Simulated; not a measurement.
# F12Sb2Mn, r2SCAN: a self-consistent calculation at fixed positions

Program: an electronic-structure code (development build), plane waves with its own PAW datasets. The cell matches entry 1535152 of the Crystallography Open Database, at 0.981 times its volume per atom.

## Input

Lengths are in Å, energies in eV and positions fractional. Keys for the starting density, mixing and convergence are left out.

```yaml
crystal:
  lattice:
    - [5.13966303, 0.0, 0.0]
    - [2.54231996, 4.89207891, 0.0]
    - [0.12783086, 2.67818868, 8.40757663]
  atoms:
    - { symbol: F, position: [0.958, 0.2364, 0.5706] }
    - { symbol: F, position: [0.042, 0.7636, 0.4294] }
    - { symbol: F, position: [0.975, 0.2397, 0.8626] }
    - { symbol: F, position: [0.025, 0.7603, 0.1374] }
    - { symbol: Sb, position: [0.23136, 0.99248, 0.76257] }
    - { symbol: Sb, position: [0.76864, 0.00752, 0.23743] }
    - { symbol: F, position: [0.519, 0.7717, 0.9325] }
    - { symbol: F, position: [0.481, 0.2283, 0.0675] }
    - { symbol: Mn, position: [0.5, 0.5, 0.5] }
    - { symbol: F, position: [0.4715, 0.7789, 0.631] }
    - { symbol: F, position: [0.5285, 0.2211, 0.369] }
    - { symbol: F, position: [0.05, 0.7649, 0.7903] }
    - { symbol: F, position: [0.95, 0.2351, 0.2097] }
    - { symbol: F, position: [0.4104, 0.232, 0.6904] }
    - { symbol: F, position: [0.5896, 0.768, 0.3096] }
kpoints:
  mp_grid: { grid: [4, 4, 2], shift: [0.0, 0.0, 0.5] }
magnetization:
  spin_polarized: false
scf:
  occupations: { method: fermi_dirac }
  lower_state_search: "off"
hamiltonian:
  pseudopotentials: { kind: paw }
  xc: r2scan
basis:
  ecutwfc: 500
```

## Result

- Free energy: -26618.7143 eV per cell, -1774.5810 eV per atom (its zero depends on the PAW datasets)
- Energy extrapolated to zero smearing: -26618.5800 eV per cell
- Valence electrons: 129
- k-points at the start of the run: 16
- Spin: not polarised

Electrons near each atom are the smooth valence density's integral over a sphere (radii in Å: F 0.96, Sb 1.40, Mn 1.40). The spheres may overlap, only waves up to 11 Å⁻¹ are summed, and the values aren't ionic charges.

| Atom | Electrons |
|---|---|
| F 1 | 6.79 |
| F 2 | 6.79 |
| F 3 | 6.78 |
| F 4 | 6.78 |
| Sb 5 | 14.57 |
| Sb 6 | 14.57 |
| F 7 | 6.78 |
| F 8 | 6.78 |
| Mn 9 | 14.09 |
| F 10 | 6.79 |
| F 11 | 6.79 |
| F 12 | 6.78 |
| F 13 | 6.78 |
| F 14 | 6.79 |
| F 15 | 6.79 |

Long-wave Fourier components of the smooth valence density, as the integral over the cell of the density times exp(-iG·r), in electrons:

| h k l | d, Å | Re | Im |
|---|---|---|---|
| 0 0 1 | 8.408 | -13.6 | 0.00 |
| 0 1 1 | 4.731 | 12.6 | 0.00 |
| 0 1 0 | 4.661 | 18.5 | 0.00 |
| 1 0 0 | 4.521 | -8.46 | 0.00 |
| 1 1 0 | 4.481 | 16.8 | 0.00 |
| 1 1 1 | 4.247 | 16.6 | 0.00 |
| 1 0 -1 | 4.221 | -15.9 | 0.00 |
| 0 0 2 | 4.204 | -15.8 | 0.00 |
| 1 0 1 | 3.779 | 40.2 | 0.00 |
| 0 1 2 | 3.736 | -40.2 | 0.00 |
| 1 1 -1 | 3.714 | -39.3 | 0.00 |
| 0 1 -1 | 3.635 | 13.0 | 0.00 |
| 1 1 2 | 3.346 | 12.7 | 0.00 |
| 1 0 -2 | 3.304 | -14.8 | 0.00 |

This state isn't known to be the ground state. Spin polarisation was switched off, and a magnetic state may lie much lower.
